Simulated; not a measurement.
# Sn3Mo3Tm3, PBE: a self-consistent calculation at fixed positions

Program: an electronic-structure code (development build), plane waves with its own PAW datasets. The cell is a known structure type with other elements put in, at an estimated volume. It was generated, and needn't be a real material.

## Input

Lengths are in Å, energies in eV and positions fractional. Keys for the starting density, mixing and convergence are left out.

```yaml
crystal:
  lattice:
    - [3.85419795, 6.67566352, 0.0]
    - [-3.85419795, 6.67566352, 0.0]
    - [0.0, 0.0, 3.77391258]
  atoms:
    - { symbol: Sn, position: [0.7349, 0.2651, 0.5] }
    - { symbol: Sn, position: [0.2651, 0.0, 0.5] }
    - { symbol: Sn, position: [0.0, 0.7349, 0.5] }
    - { symbol: Mo, position: [0.3333, 0.3334, 0.5] }
    - { symbol: Mo, position: [0.6667, 0.6666, 0.5] }
    - { symbol: Tm, position: [0.40225, 0.59775, 0.0] }
    - { symbol: Tm, position: [0.59775, 0.0, 0.0] }
    - { symbol: Tm, position: [0.0, 0.40225, 0.0] }
    - { symbol: Mo, position: [0.0, 0.0, 0.0] }
kpoints:
  mp_grid: { grid: [3, 3, 5], shift: [0.0, 0.0, 0.5] }
magnetization:
  spin_polarized: true
scf:
  occupations: { method: gaussian, width: 0.0158 }
hamiltonian:
  pseudopotentials: { kind: paw }
  xc: pbe
basis:
  ecutwfc: 420
```

## Result

- Free energy: -71673.8608 eV per cell, -7963.7623 eV per atom (its zero depends on the PAW datasets)
- Energy extrapolated to zero smearing: -71673.8597 eV per cell
- Valence electrons: 153
- k-points at the start of the run: 12
- Spin: collinear
- Total spin moment of the cell: about 7.1 μB

Electrons near each atom are the smooth valence density's integral over a sphere (radii in Å: Sn 1.40, Mo 1.40, Tm 1.40). The spheres may overlap, only waves up to 11 Å⁻¹ are summed, and the values aren't ionic charges. The spin moments are the program's own, from other spheres that don't overlap.

| Atom | Electrons | Spin moment, μB |
|---|---|---|
| Sn 1 | 12.46 | -0.02 |
| Sn 2 | 12.46 | -0.02 |
| Sn 3 | 12.46 | -0.02 |
| Mo 4 | 12.60 | 0.78 |
| Mo 5 | 12.60 | 0.78 |
| Tm 6 | 20.98 | 1.48 |
| Tm 7 | 20.98 | 1.48 |
| Tm 8 | 20.98 | 1.48 |
| Mo 9 | 12.76 | 0.58 |

Long-wave Fourier components of the smooth valence density, as its integral over the cell times exp(-iG·r), in electrons:

| h k l | d, Å | Re | Im |
|---|---|---|---|
| 0 1 0 | 6.676 | -3.33 | 0.00 |
| 1 0 0 | 6.676 | -3.32 | 0.00 |
| 1 1 0 | 6.676 | -3.32 | 0.00 |
| 1 2 0 | 3.854 | -5.76 | 15.9 |
| 1 -1 0 | 3.854 | -5.76 | 15.9 |
| 2 1 0 | 3.854 | -5.76 | -15.9 |
| 0 0 1 | 3.774 | 14.5 | 0.00 |
| 0 2 0 | 3.338 | 19.3 | 0.00 |
| 2 0 0 | 3.338 | 19.2 | 0.00 |
| 2 2 0 | 3.338 | 19.2 | 0.00 |
| 0 1 1 | 3.285 | -0.67 | 0.00 |
| 0 1 -1 | 3.285 | -0.67 | 0.00 |
| 1 0 1 | 3.285 | -0.68 | 0.00 |
| 1 0 -1 | 3.285 | -0.68 | 0.00 |

This state isn't known to be the ground state. An open f shell has many self-consistent states, and a run often ends in a higher one.
